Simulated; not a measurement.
# Na2Sc6P6, a composed functional: a self-consistent calculation at fixed positions

Program: an electronic-structure code (development build), plane waves with its own PAW datasets. The cell is a known structure type with other elements put in, then strained and with its atoms displaced. It was generated, and needn't be a real material.

## Input

Lengths are in Å, energies in eV and positions fractional. Keys for the starting density, mixing and convergence are left out.

```yaml
crystal:
  lattice:
    - [3.721957, -0.026446, -0.002526]
    - [-0.061287, 8.613057, 0.012415]
    - [-0.007194, 0.015258, 10.510267]
  atoms:
    - { symbol: Na, position: [0.0023, 0.372085, 0.99781] }
    - { symbol: Na, position: [0.010398, 0.635486, 0.497624] }
    - { symbol: Sc, position: [0.501169, 0.184441, 0.413429] }
    - { symbol: Sc, position: [0.505378, 0.818391, 0.915569] }
    - { symbol: Sc, position: [0.990249, 0.703321, 0.225849] }
    - { symbol: Sc, position: [0.014097, 0.299928, 0.716734] }
    - { symbol: Sc, position: [0.98913, 0.99996, 0.154986] }
    - { symbol: Sc, position: [0.009157, 0.989898, 0.642307] }
    - { symbol: P, position: [0.995346, 0.232767, 0.278495] }
    - { symbol: P, position: [0.000944, 0.772962, 0.770954] }
    - { symbol: P, position: [0.481934, 0.070353, 0.007464] }
    - { symbol: P, position: [0.506054, 0.92348, 0.51078] }
    - { symbol: P, position: [0.497739, 0.627767, 0.078379] }
    - { symbol: P, position: [0.503342, 0.373248, 0.579587] }
kpoints:
  mp_grid: { grid: [5, 2, 2], shift: [0.5, 0.5, 0.0] }
magnetization:
  spin_polarized: false
scf:
  occupations: { method: gaussian, width: 0.0149 }
  lower_state_search: "off"
hamiltonian:
  pseudopotentials: { kind: paw }
  xc: { exchange: r2scan, correlation: pbe }
basis:
  ecutwfc: 500
```

## Result

- Free energy: -20380.1900 eV per cell, -1455.7279 eV per atom (its zero depends on the PAW datasets)
- Energy extrapolated to zero smearing: -20380.1898 eV per cell
- Valence electrons: 114
- k-points at the start of the run: 10
- Spin: not polarised

Electrons near each atom are the smooth valence density's integral over a sphere (radii in Å: Na 1.40, Sc 1.40, P 1.39). The spheres may overlap, only waves up to 11 Å⁻¹ are summed, and the values aren't ionic charges.

| Atom | Electrons |
|---|---|
| Na 1 | 8.20 |
| Na 2 | 8.22 |
| Sc 3 | 9.91 |
| Sc 4 | 9.89 |
| Sc 5 | 9.57 |
| Sc 6 | 9.60 |
| Sc 7 | 9.76 |
| Sc 8 | 9.93 |
| P 9 | 4.77 |
| P 10 | 4.77 |
| P 11 | 4.66 |
| P 12 | 4.72 |
| P 13 | 4.68 |
| P 14 | 4.74 |

Long-wave Fourier components of the smooth valence density, as its integral over the cell times exp(-iG·r), in electrons:

| h k l | d, Å | Re | Im |
|---|---|---|---|
| 0 0 1 | 10.510 | -1.36 | -0.56 |
| 0 1 0 | 8.612 | 13.9 | 1.07 |
| 0 1 1 | 6.671 | 2.16 | 8.32 |
| 0 1 -1 | 6.652 | -3.06 | 9.05 |
| 0 0 2 | 5.255 | 7.04 | -12.3 |
| 0 1 2 | 4.492 | -4.32 | -4.59 |
| 0 1 -2 | 4.480 | -4.75 | 4.48 |
| 0 2 0 | 4.306 | -11.7 | 1.95 |
| 0 2 1 | 3.989 | -19.0 | 12.4 |
| 0 2 -1 | 3.981 | 21.0 | 12.1 |
| 1 0 0 | 3.722 | 23.3 | -0.52 |
| 1 0 -1 | 3.510 | -2.71 | 1.19 |
| 1 0 1 | 3.507 | 0.67 | 0.37 |
| 0 0 3 | 3.503 | 1.18 | 2.25 |

This state isn't known to be the ground state.
